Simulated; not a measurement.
# SC2H6, r2SCAN: a self-consistent calculation at fixed positions

Program: an electronic-structure code (development build), plane waves with its own PAW datasets. The system is an isolated atom, molecule or cluster in a periodic box.

## Input

Lengths are in Å, energies in eV and positions fractional. Keys for the starting density, mixing and convergence are left out.

```yaml
crystal:
  lattice:
    - [13.096208, 0.0, 0.0]
    - [0.0, 14.269763, 0.0]
    - [0.0, 0.0, 13.313764]
  atoms:
    - { symbol: S, position: [0.484660271, 0.529966398, 0.427477918] }
    - { symbol: C, position: [0.514362663, 0.567923654, 0.551116269] }
    - { symbol: C, position: [0.465674979, 0.409805219, 0.45609123] }
    - { symbol: H, position: [0.601396369, 0.575220835, 0.544626564] }
    - { symbol: H, position: [0.484133205, 0.634177819, 0.566863569] }
    - { symbol: H, position: [0.498854893, 0.513850376, 0.607909827] }
    - { symbol: H, position: [0.398603631, 0.391626414, 0.507434649] }
    - { symbol: H, position: [0.453274861, 0.365822181, 0.392090173] }
    - { symbol: H, position: [0.535893565, 0.381706207, 0.487587245] }
kpoints:
  mp_grid: { grid: [1, 1, 1], shift: [0.0, 0.0, 0.0] }
magnetization:
  spin_polarized: false
scf:
  occupations: { method: fermi_dirac }
  lower_state_search: "off"
hamiltonian:
  pseudopotentials: { kind: paw }
  xc: r2scan
basis:
  ecutwfc: 500
```

## Result

- Free energy: -1505.5855 eV per cell, -167.2873 eV per atom (its zero depends on the PAW datasets)
- Energy extrapolated to zero smearing: -1505.5855 eV per cell
- Valence electrons: 20
- k-points at the start of the run: 1
- Spin: not polarised

Electrons near each atom are the smooth valence density's integral over a sphere (radii in Å: S 1.32, C 1.06, H 0.66). The spheres may overlap, only waves up to 11 Å⁻¹ are summed, and the values aren't ionic charges.

| Atom | Electrons |
|---|---|
| S 1 | 5.80 |
| C 2 | 4.54 |
| C 3 | 4.53 |
| H 4 | 0.82 |
| H 5 | 0.93 |
| H 6 | 0.86 |
| H 7 | 0.82 |
| H 8 | 0.90 |
| H 9 | 0.89 |

Long-wave Fourier components of the smooth valence density, as its integral over the cell times exp(-iG·r), in electrons:

| h k l | d, Å | Re | Im |
|---|---|---|---|
| 0 1 0 | 14.270 | -17.2 | -0.07 |
| 0 0 1 | 13.314 | -17.9 | -1.84 |
| 1 0 0 | 13.096 | -18.8 | -1.22 |
| 0 1 1 | 9.735 | 13.9 | 1.79 |
| 0 1 -1 | 9.735 | 16.8 | -1.45 |
| 1 1 0 | 9.649 | 15.1 | 0.95 |
| 1 -1 0 | 9.649 | 17.2 | 0.95 |
| 1 0 1 | 9.336 | 16.0 | 2.80 |
| 1 0 -1 | 9.336 | 17.6 | -0.66 |
| 1 1 1 | 7.813 | -11.4 | -2.38 |
| 1 1 -1 | 7.813 | -15.5 | 0.52 |
| 1 -1 1 | 7.813 | -16.1 | -2.33 |
| 1 -1 -1 | 7.813 | -14.7 | 0.84 |
| 0 2 0 | 7.135 | 10.4 | -0.56 |

This state isn't known to be the ground state.
